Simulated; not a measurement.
# Ru4La2, PBE: a self-consistent calculation at fixed positions

Program: an electronic-structure code (development build), plane waves with its own PAW datasets. The cell is disordered. It was generated, and needn't be a real material.

## Input

Lengths are in Å, energies in eV and positions fractional. Keys for the starting density, mixing and convergence are left out.

```yaml
crystal:
  lattice:
    - [4.310159, -0.466148, 0.126985]
    - [1.939312, 5.567343, -0.570759]
    - [-1.461858, -0.017726, 5.258018]
  atoms:
    - { symbol: Ru, position: [0.635728, 0.324381, 0.904275] }
    - { symbol: Ru, position: [0.556352, 0.942035, 0.999517] }
    - { symbol: Ru, position: [0.939873, 0.609458, 0.220882] }
    - { symbol: Ru, position: [0.634361, 0.366289, 0.444333] }
    - { symbol: La, position: [0.283444, 0.002119, 0.446368] }
    - { symbol: La, position: [0.067006, 0.668152, 0.755262] }
kpoints:
  mp_grid: { grid: [4, 3, 4], shift: [0.0, 0.5, 0.5] }
magnetization:
  spin_polarized: false
scf:
  occupations: { method: fermi_dirac }
  lower_state_search: "off"
hamiltonian:
  pseudopotentials: { kind: paw }
  xc: pbe
basis:
  ecutwfc: 420
```

## Result

- Free energy: -36012.1885 eV per cell, -6002.0314 eV per atom (its zero depends on the PAW datasets)
- Energy extrapolated to zero smearing: -36012.0470 eV per cell
- Valence electrons: 86
- k-points at the start of the run: 24
- Spin: not polarised

Electrons near each atom are the smooth valence density's integral over a sphere (radii in Å: Ru 1.40, La 1.40). The spheres may overlap, only waves up to 11 Å⁻¹ are summed, and the values aren't ionic charges.

| Atom | Electrons |
|---|---|
| Ru 1 | 15.07 |
| Ru 2 | 15.19 |
| Ru 3 | 15.17 |
| Ru 4 | 15.02 |
| La 5 | 8.36 |
| La 6 | 8.52 |

Long-wave Fourier components of the smooth valence density, as its integral over the cell times exp(-iG·r), in electrons:

| h k l | d, Å | Re | Im |
|---|---|---|---|
| 0 1 0 | 5.720 | -9.12 | -1.99 |
| 0 0 1 | 5.250 | 7.41 | -5.03 |
| 0 1 -1 | 4.165 | 1.68 | 1.84 |
| 1 0 0 | 4.139 | -11.7 | 18.2 |
| 1 1 0 | 3.696 | -1.66 | 6.29 |
| 1 0 -1 | 3.634 | -9.07 | 15.2 |
| 0 1 1 | 3.626 | 11.9 | 8.93 |
| 1 1 -1 | 3.506 | -8.41 | -4.75 |
| 1 -1 0 | 3.091 | -21.3 | -27.7 |
| 1 0 1 | 2.967 | -3.42 | 0.38 |
| 0 2 0 | 2.860 | 3.95 | 10.4 |
| 1 -1 -1 | 2.760 | -3.52 | 9.08 |
| 1 1 1 | 2.696 | -13.7 | 15.1 |
| 0 2 -1 | 2.672 | 6.96 | 8.82 |

This state isn't known to be the ground state.
